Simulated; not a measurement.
# Mg4Cd8, a composed functional: a self-consistent calculation at fixed positions

Program: an electronic-structure code (development build), plane waves with its own PAW datasets. The cell is a known structure type with other elements put in, at an estimated volume. It was generated, and needn't be a real material.

## Input

Lengths are in Å, energies in eV and positions fractional. Keys for the starting density, mixing and convergence are left out.

```yaml
crystal:
  lattice:
    - [2.882745, 4.993059, 0.0]
    - [-2.882745, 4.993059, 0.0]
    - [0.0, 0.0, 9.493466]
  atoms:
    - { symbol: Mg, position: [0.33333, 0.33334, 0.06681] }
    - { symbol: Mg, position: [0.66667, 0.66666, 0.56681] }
    - { symbol: Mg, position: [0.33333, 0.33334, 0.43319] }
    - { symbol: Mg, position: [0.66667, 0.66666, 0.93319] }
    - { symbol: Cd, position: [0.0, 0.0, 0.0] }
    - { symbol: Cd, position: [0.0, 0.0, 0.5] }
    - { symbol: Cd, position: [0.33977, 0.83011, 0.25] }
    - { symbol: Cd, position: [0.16988, 0.16989, 0.75] }
    - { symbol: Cd, position: [0.83012, 0.33976, 0.25] }
    - { symbol: Cd, position: [0.66023, 0.16989, 0.75] }
    - { symbol: Cd, position: [0.83012, 0.83011, 0.25] }
    - { symbol: Cd, position: [0.16988, 0.66024, 0.75] }
kpoints:
  mp_grid: { grid: [4, 4, 2], shift: [0.0, 0.0, 0.5] }
magnetization:
  spin_polarized: false
scf:
  occupations: { method: cold, width: 0.1402 }
  lower_state_search: "off"
hamiltonian:
  pseudopotentials: { kind: paw }
  xc: { exchange: r2scan, correlation: pbe }
basis:
  ecutwfc: 500
```

## Result

- Free energy: -73848.1544 eV per cell, -6154.0129 eV per atom (its zero depends on the PAW datasets)
- Energy extrapolated to zero smearing: -73848.1579 eV per cell
- Valence electrons: 200
- k-points at the start of the run: 4
- Spin: not polarised

Electrons near each atom are the smooth valence density's integral over a sphere (radii in Å: Mg 1.40, Cd 1.40). The spheres may overlap, only waves up to 11 Å⁻¹ are summed, and the values aren't ionic charges.

| Atom | Electrons |
|---|---|
| Mg 1 | 8.65 |
| Mg 2 | 8.65 |
| Mg 3 | 8.65 |
| Mg 4 | 8.65 |
| Cd 5 | 18.78 |
| Cd 6 | 18.78 |
| Cd 7 | 18.80 |
| Cd 8 | 18.80 |
| Cd 9 | 18.80 |
| Cd 10 | 18.80 |
| Cd 11 | 18.80 |
| Cd 12 | 18.80 |

Long-wave Fourier components of the smooth valence density, as its integral over the cell times exp(-iG·r), in electrons:

| h k l | d, Å | Re | Im |
|---|---|---|---|
| 1 1 0 | 4.993 | 31.9 | 0.00 |
| 0 1 0 | 4.993 | 31.9 | 0.00 |
| 1 0 0 | 4.993 | 31.9 | 0.00 |
| 0 0 2 | 4.747 | -44.9 | 0.00 |
| 1 1 1 | 4.419 | -18.2 | 0.00 |
| 1 1 -1 | 4.419 | 18.2 | 0.00 |
| 0 1 1 | 4.419 | 18.2 | 0.00 |
| 0 1 -1 | 4.419 | -18.2 | 0.00 |
| 1 0 1 | 4.419 | 18.2 | 0.00 |
| 1 0 -1 | 4.419 | -18.2 | 0.00 |
| 1 1 2 | 3.440 | 6.81 | 0.00 |
| 1 1 -2 | 3.440 | 6.81 | 0.00 |
| 0 1 2 | 3.440 | 6.81 | 0.00 |
| 0 1 -2 | 3.440 | 6.81 | 0.00 |

This state isn't known to be the ground state.
